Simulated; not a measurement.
# CrCaF6, r2SCAN +U: a self-consistent calculation at fixed positions

Program: an electronic-structure code (development build), plane waves with its own PAW datasets. The cell is strained, with displaced atoms. It was generated, and needn't be a real material.

## Input

Lengths are in Å, energies in eV and positions fractional. Keys for the starting density, mixing and convergence are left out.

```yaml
crystal:
  lattice:
    - [2.72777, 4.714041, 0.012094]
    - [-2.672634, 4.682209, 0.000737]
    - [-0.008337, -3.125534, 4.750647]
  atoms:
    - { symbol: Cr, position: [0.001122, 0.989737, 7.0e-06] }
    - { symbol: Ca, position: [0.495741, 0.49956, 0.501702] }
    - { symbol: F, position: [0.216344, 0.630241, 0.770606] }
    - { symbol: F, position: [0.927719, 0.220673, 0.778463] }
    - { symbol: F, position: [0.637331, 0.910501, 0.773957] }
    - { symbol: F, position: [0.786384, 0.365484, 0.223144] }
    - { symbol: F, position: [0.068532, 0.778526, 0.225775] }
    - { symbol: F, position: [0.377508, 0.069156, 0.231288] }
kpoints:
  mp_grid: { grid: [4, 4, 4], shift: [0.0, 0.5, 0.5] }
magnetization:
  spin_polarized: true
scf:
  occupations: { method: fermi_dirac }
hamiltonian:
  pseudopotentials: { kind: paw }
  xc: r2scan
  hubbard:
    projectors: all-electron-ortho-atomic
    sites: [{ species: Cr, l: d, u_eff: 5.56 }]
basis:
  ecutwfc: 500
```

## Result

- Free energy: -10067.4091 eV per cell, -1258.4261 eV per atom (its zero depends on the PAW datasets)
- Energy extrapolated to zero smearing: -10067.4090 eV per cell
- Valence electrons: 66
- k-points at the start of the run: 32
- Spin: collinear
- Total spin moment of the cell: about 2.0 μB

Electrons near each atom are the smooth valence density's integral over a sphere (radii in Å: Cr 1.40, Ca 1.40, F 0.96). The spheres may overlap, only waves up to 11 Å⁻¹ are summed, and the values aren't ionic charges. The spin moments are the program's own, from other spheres that don't overlap.

| Atom | Electrons | Spin moment, μB |
|---|---|---|
| Cr 1 | 13.87 | 1.89 |
| Ca 2 | 8.40 | 0.00 |
| F 3 | 6.73 | -0.05 |
| F 4 | 6.71 | -0.05 |
| F 5 | 6.73 | -0.03 |
| F 6 | 6.71 | -0.05 |
| F 7 | 6.72 | -0.05 |
| F 8 | 6.71 | -0.04 |

Eigenvalues of the Hubbard occupation matrices (spin up; spin down):

- Cr 1 3d: 0.28 0.35 0.38 0.97 0.97; 0.09 0.09 0.12 0.24 0.25

Long-wave Fourier components of the smooth valence density, as its integral over the cell times exp(-iG·r), in electrons:

| h k l | d, Å | Re | Im |
|---|---|---|---|
| 0 0 1 | 4.755 | 9.55 | 0.06 |
| 1 0 0 | 4.476 | 9.26 | 0.26 |
| 1 1 -1 | 4.458 | 8.44 | -0.02 |
| 0 1 0 | 4.425 | 8.59 | 1.26 |
| 1 1 0 | 3.928 | 19.4 | 0.70 |
| 1 0 -1 | 3.919 | 20.3 | 0.43 |
| 0 1 -1 | 3.904 | 20.3 | 1.11 |
| 1 0 1 | 2.849 | 13.1 | 0.71 |
| 1 1 -2 | 2.837 | 12.7 | 1.07 |
| 0 1 1 | 2.829 | 12.0 | -0.08 |
| 2 1 -1 | 2.723 | -1.13 | 0.81 |
| 1 -1 0 | 2.700 | -0.74 | -0.01 |
| 1 2 -1 | 2.696 | -1.09 | 0.68 |
| 1 1 1 | 2.441 | 0.58 | 0.20 |

This state isn't known to be the ground state.
